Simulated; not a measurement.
# SnB2O6Mg, a composed functional: a self-consistent calculation at fixed positions

Program: an electronic-structure code (development build), plane waves with its own PAW datasets. The cell is a slab in vacuum. It was generated, and needn't be a real material.

## Input

Lengths are in Å, energies in eV and positions fractional. Keys for the starting density, mixing and convergence are left out.

```yaml
crystal:
  lattice:
    - [7.273612, 0.0, 0.0]
    - [2.793053, 7.629232, 0.0]
    - [0.0, 0.0, 18.42975238]
  atoms:
    - { symbol: Sn, position: [0.522864, 0.041678, 0.46913495] }
    - { symbol: B, position: [0.358194, 0.748046, 0.5228513] }
    - { symbol: B, position: [0.928777, 0.725331, 0.50536561] }
    - { symbol: O, position: [0.297702, 0.297012, 0.46939727] }
    - { symbol: O, position: [0.323011, 0.900148, 0.48838871] }
    - { symbol: O, position: [0.347825, 0.62683, 0.48666027] }
    - { symbol: O, position: [0.773237, 0.780404, 0.46395835] }
    - { symbol: O, position: [0.955606, 0.584377, 0.53771779] }
    - { symbol: O, position: [0.953855, 0.863383, 0.53878925] }
    - { symbol: Mg, position: [0.019114, 0.034023, 0.46121076] }
kpoints:
  mp_grid: { grid: [3, 3, 1], shift: [0.5, 0.0, 0.0] }
magnetization:
  spin_polarized: false
scf:
  occupations: { method: gaussian, width: 0.1616 }
  lower_state_search: "off"
hamiltonian:
  pseudopotentials: { kind: paw }
  xc:
    exchange: { pbe: { weight: 1.0, kappa: 1.242, mu: 0.1845 } }
    correlation: pbesol
efield:
  axis: 3
  dipole_correction: true
basis:
  ecutwfc: 420
```

## Result

- Free energy: -11636.0395 eV per cell, -1163.6040 eV per atom (its zero depends on the PAW datasets)
- Energy extrapolated to zero smearing: -11635.9992 eV per cell
- Valence electrons: 66
- k-points at the start of the run: 5
- Spin: not polarised

Electrons near each atom are the smooth valence density's integral over a sphere (radii in Å: Sn 1.40, B 1.15, O 0.95, Mg 1.40). The spheres may overlap, only waves up to 11 Å⁻¹ are summed, and the values aren't ionic charges.

| Atom | Electrons |
|---|---|
| Sn 1 | 12.06 |
| B 2 | 5.14 |
| B 3 | 6.41 |
| O 4 | 5.31 |
| O 5 | 5.87 |
| O 6 | 5.84 |
| O 7 | 5.77 |
| O 8 | 5.75 |
| O 9 | 5.78 |
| Mg 10 | 8.66 |

Long-wave Fourier components of the smooth valence density, as its integral over the cell times exp(-iG·r), in electrons:

| h k l | d, Å | Re | Im |
|---|---|---|---|
| 0 0 1 | 18.430 | -64.0 | -4.94 |
| 0 0 2 | 9.215 | 58.2 | 9.36 |
| 0 1 0 | 7.629 | 18.7 | 15.0 |
| 0 1 1 | 7.049 | -20.4 | -19.0 |
| 0 1 -1 | 7.049 | -15.7 | -10.2 |
| 1 0 0 | 6.830 | 1.81 | -6.71 |
| 1 0 1 | 6.405 | -2.60 | 10.3 |
| 1 0 -1 | 6.405 | -0.50 | 3.23 |
| 1 1 0 | 6.272 | -9.09 | 9.63 |
| 0 0 3 | 6.143 | -49.6 | -12.9 |
| 1 1 1 | 5.938 | 8.12 | -7.92 |
| 1 1 -1 | 5.938 | 9.21 | -10.5 |
| 0 1 2 | 5.877 | 20.7 | 21.9 |
| 0 1 -2 | 5.877 | 11.8 | 5.18 |

This state isn't known to be the ground state.
